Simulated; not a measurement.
# SnGe3Ca2Be4, a composed functional: a self-consistent calculation at fixed positions

Program: an electronic-structure code (development build), plane waves with its own PAW datasets. The cell is a crystal's, with a point defect. It was generated, and needn't be a real material.

## Input

Lengths are in Å, energies in eV and positions fractional. Keys for the starting density, mixing and convergence are left out.

```yaml
crystal:
  lattice:
    - [4.156232, -0.021682, -0.000924]
    - [-0.021682, 4.091162, -0.050733]
    - [-0.002279, -0.125192, 10.471311]
  atoms:
    - { symbol: Sn, position: [0.216491, 0.242316, 0.366069] }
    - { symbol: Ge, position: [0.776372, 0.71754, 0.634885] }
    - { symbol: Ca, position: [0.266581, 0.26149, 0.76421] }
    - { symbol: Ca, position: [0.818928, 0.692716, 0.269123] }
    - { symbol: Be, position: [0.288491, 0.230263, 0.124136] }
    - { symbol: Be, position: [0.790932, 0.680057, 0.877937] }
    - { symbol: Ge, position: [0.771627, 0.235, 0.027476] }
    - { symbol: Ge, position: [0.298881, 0.765302, 0.011802] }
    - { symbol: Be, position: [0.747817, 0.228907, 0.494271] }
    - { symbol: Be, position: [0.229683, 0.759277, 0.508063] }
kpoints:
  mp_grid: { grid: [4, 5, 2], shift: [0.0, 0.5, 0.0] }
magnetization:
  spin_polarized: false
scf:
  occupations: { method: fermi_dirac }
  lower_state_search: "off"
hamiltonian:
  pseudopotentials: { kind: paw }
  xc: { exchange: { rpbe: 0.82, pbe: 0.18 }, correlation: pbe }
basis:
  ecutwfc: 420
```

## Result

- Free energy: -22945.6204 eV per cell, -2294.5620 eV per atom (its zero depends on the PAW datasets)
- Energy extrapolated to zero smearing: -22945.5913 eV per cell
- Valence electrons: 84
- k-points at the start of the run: 22
- Spin: not polarised

Electrons near each atom are the smooth valence density's integral over a sphere (radii in Å: Sn 1.40, Ge 1.40, Ca 1.40, Be 1.31). The spheres may overlap, only waves up to 11 Å⁻¹ are summed, and the values aren't ionic charges.

| Atom | Electrons |
|---|---|
| Sn 1 | 12.60 |
| Ge 2 | 12.98 |
| Ca 3 | 8.41 |
| Ca 4 | 8.55 |
| Be 5 | 2.10 |
| Be 6 | 1.74 |
| Ge 7 | 13.02 |
| Ge 8 | 13.02 |
| Be 9 | 1.78 |
| Be 10 | 1.76 |

Long-wave Fourier components of the smooth valence density, as its integral over the cell times exp(-iG·r), in electrons:

| h k l | d, Å | Re | Im |
|---|---|---|---|
| 0 0 1 | 10.469 | 7.63 | -3.07 |
| 0 0 2 | 5.234 | 7.93 | -3.38 |
| 1 0 0 | 4.156 | 4.56 | 0.90 |
| 0 1 0 | 4.090 | -2.79 | 0.29 |
| 1 0 -1 | 3.864 | -2.11 | 1.54 |
| 1 0 1 | 3.862 | -7.77 | -5.22 |
| 0 1 -1 | 3.841 | 8.05 | -1.10 |
| 0 1 1 | 3.779 | -1.88 | -2.65 |
| 0 0 3 | 3.490 | 33.5 | -7.03 |
| 0 1 -2 | 3.262 | -10.5 | -0.35 |
| 1 0 -2 | 3.256 | -22.6 | -0.82 |
| 1 0 2 | 3.254 | 14.8 | 1.21 |
| 0 1 2 | 3.186 | 19.6 | 1.67 |
| 1 -1 0 | 2.931 | 7.23 | -2.65 |

This state isn't known to be the ground state.
